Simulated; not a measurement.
# Si4Ce2Mn2, PBE: a self-consistent calculation at fixed positions

Program: an electronic-structure code (development build), plane waves with its own PAW datasets. The cell is strained, with displaced atoms. It was generated, and needn't be a real material.

## Input

Lengths are in Å, energies in eV and positions fractional. Keys for the starting density, mixing and convergence are left out.

```yaml
crystal:
  lattice:
    - [4.158346, -0.041432, -0.04156]
    - [2.167467, -8.972013, -0.006011]
    - [0.040783, 0.006801, -4.133794]
  atoms:
    - { symbol: Si, position: [0.381689, 0.070131, 0.831274] }
    - { symbol: Si, position: [0.607734, 0.938659, 0.194451] }
    - { symbol: Ce, position: [0.131191, 0.817156, 0.753117] }
    - { symbol: Ce, position: [0.890431, 0.226585, 0.235555] }
    - { symbol: Si, position: [0.337132, 0.341546, 0.762623] }
    - { symbol: Si, position: [0.673917, 0.664563, 0.260233] }
    - { symbol: Mn, position: [0.743901, 0.497335, 0.749056] }
    - { symbol: Mn, position: [0.184678, 0.512951, 0.320635] }
kpoints:
  mp_grid: { grid: [5, 2, 4], shift: [0.0, 0.0, 0.0] }
magnetization:
  spin_polarized: false
scf:
  occupations: { method: fermi_dirac }
  lower_state_search: "off"
hamiltonian:
  pseudopotentials: { kind: paw }
  xc: pbe
basis:
  ecutwfc: 420
```

## Result

- Free energy: -23493.9555 eV per cell, -2936.7444 eV per atom (its zero depends on the PAW datasets)
- Energy extrapolated to zero smearing: -23493.6910 eV per cell
- Valence electrons: 70
- k-points at the start of the run: 22
- Spin: not polarised

Electrons near each atom are the smooth valence density's integral over a sphere (radii in Å: Si 1.40, Ce 1.40, Mn 1.40). The spheres may overlap, only waves up to 11 Å⁻¹ are summed, and the values aren't ionic charges.

| Atom | Electrons |
|---|---|
| Si 1 | 3.74 |
| Si 2 | 3.67 |
| Ce 3 | 9.36 |
| Ce 4 | 9.37 |
| Si 5 | 3.51 |
| Si 6 | 3.51 |
| Mn 7 | 14.49 |
| Mn 8 | 14.55 |

Long-wave Fourier components of the smooth valence density, as its integral over the cell times exp(-iG·r), in electrons:

| h k l | d, Å | Re | Im |
|---|---|---|---|
| 0 1 0 | 8.950 | -20.0 | 0.00 |
| 0 2 0 | 4.475 | 13.9 | 1.77 |
| 0 0 1 | 4.133 | -2.67 | 1.07 |
| 1 1 0 | 4.067 | 2.53 | -3.02 |
| 1 0 0 | 4.032 | 9.33 | 0.27 |
| 0 1 -1 | 3.757 | 13.2 | -1.55 |
| 0 1 1 | 3.747 | 0.18 | -0.96 |
| 1 2 0 | 3.443 | -0.61 | 1.06 |
| 1 -1 0 | 3.380 | -8.38 | -1.81 |
| 0 2 -1 | 3.042 | 2.90 | -1.77 |
| 0 2 1 | 3.031 | -11.5 | 3.09 |
| 0 3 0 | 2.983 | -23.6 | 4.53 |
| 1 1 1 | 2.926 | 14.5 | 0.39 |
| 1 0 1 | 2.916 | -11.9 | -0.56 |

This state isn't known to be the ground state.
